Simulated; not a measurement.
# YbS, a composed functional: a self-consistent calculation at fixed positions

Program: an electronic-structure code (development build), plane waves with its own PAW datasets. The cell is a known structure type with other elements put in, then strained and with its atoms displaced. It was generated, and needn't be a real material.

## Input

Lengths are in Å, energies in eV and positions fractional. Keys for the starting density, mixing and convergence are left out.

```yaml
crystal:
  lattice:
    - [0.007034, 2.781617, 2.775916]
    - [2.769218, -0.001383, 2.784333]
    - [2.755376, 2.776193, 0.012459]
  atoms:
    - { symbol: Yb, position: [0.477493, 0.487979, 0.604828] }
    - { symbol: S, position: [0.956209, 0.034988, 0.984389] }
kpoints:
  mp_grid: { grid: [6, 6, 6], shift: [0.0, 0.5, 0.5] }
magnetization:
  spin_polarized: false
scf:
  occupations: { method: fermi_dirac, width: 0.0135 }
  lower_state_search: "off"
hamiltonian:
  pseudopotentials: { kind: paw }
  xc: { exchange: { pbe: 0.56, slater: 0.44 }, correlation: pbesol }
basis:
  ecutwfc: 420
```

## Result

- Free energy: -14556.7207 eV per cell, -7278.3604 eV per atom (its zero depends on the PAW datasets)
- Energy extrapolated to zero smearing: -14556.7207 eV per cell
- Valence electrons: 30
- k-points at the start of the run: 108
- Spin: not polarised

Electrons near each atom are the smooth valence density's integral over a sphere (radii in Å: Yb 1.40, S 1.32). The spheres may overlap, only waves up to 11 Å⁻¹ are summed, and the values aren't ionic charges.

| Atom | Electrons |
|---|---|
| Yb 1 | 22.25 |
| S 2 | 5.52 |

Long-wave Fourier components of the smooth valence density, as its integral over the cell times exp(-iG·r), in electrons:

| h k l | d, Å | Re | Im |
|---|---|---|---|
| 0 1 0 | 3.208 | -14.2 | -1.96 |
| 1 1 1 | 3.206 | -12.5 | 7.81 |
| 1 0 0 | 3.195 | -14.1 | -1.59 |
| 0 0 1 | 3.187 | -10.6 | 10.8 |
| 1 0 1 | 2.780 | 15.8 | -6.90 |
| 1 1 0 | 2.774 | 17.7 | 3.51 |
| 0 1 1 | 2.759 | 15.3 | -8.88 |
| 2 1 1 | 1.965 | 11.8 | -3.14 |
| 1 2 1 | 1.964 | 11.6 | -4.22 |
| 0 1 -1 | 1.962 | 9.34 | 7.57 |
| 1 -1 0 | 1.960 | 12.2 | 1.11 |
| 1 1 2 | 1.956 | 5.95 | -10.2 |
| 1 0 -1 | 1.949 | 8.77 | 8.42 |
| 1 -1 1 | 1.676 | -7.82 | 5.43 |

This state isn't known to be the ground state.
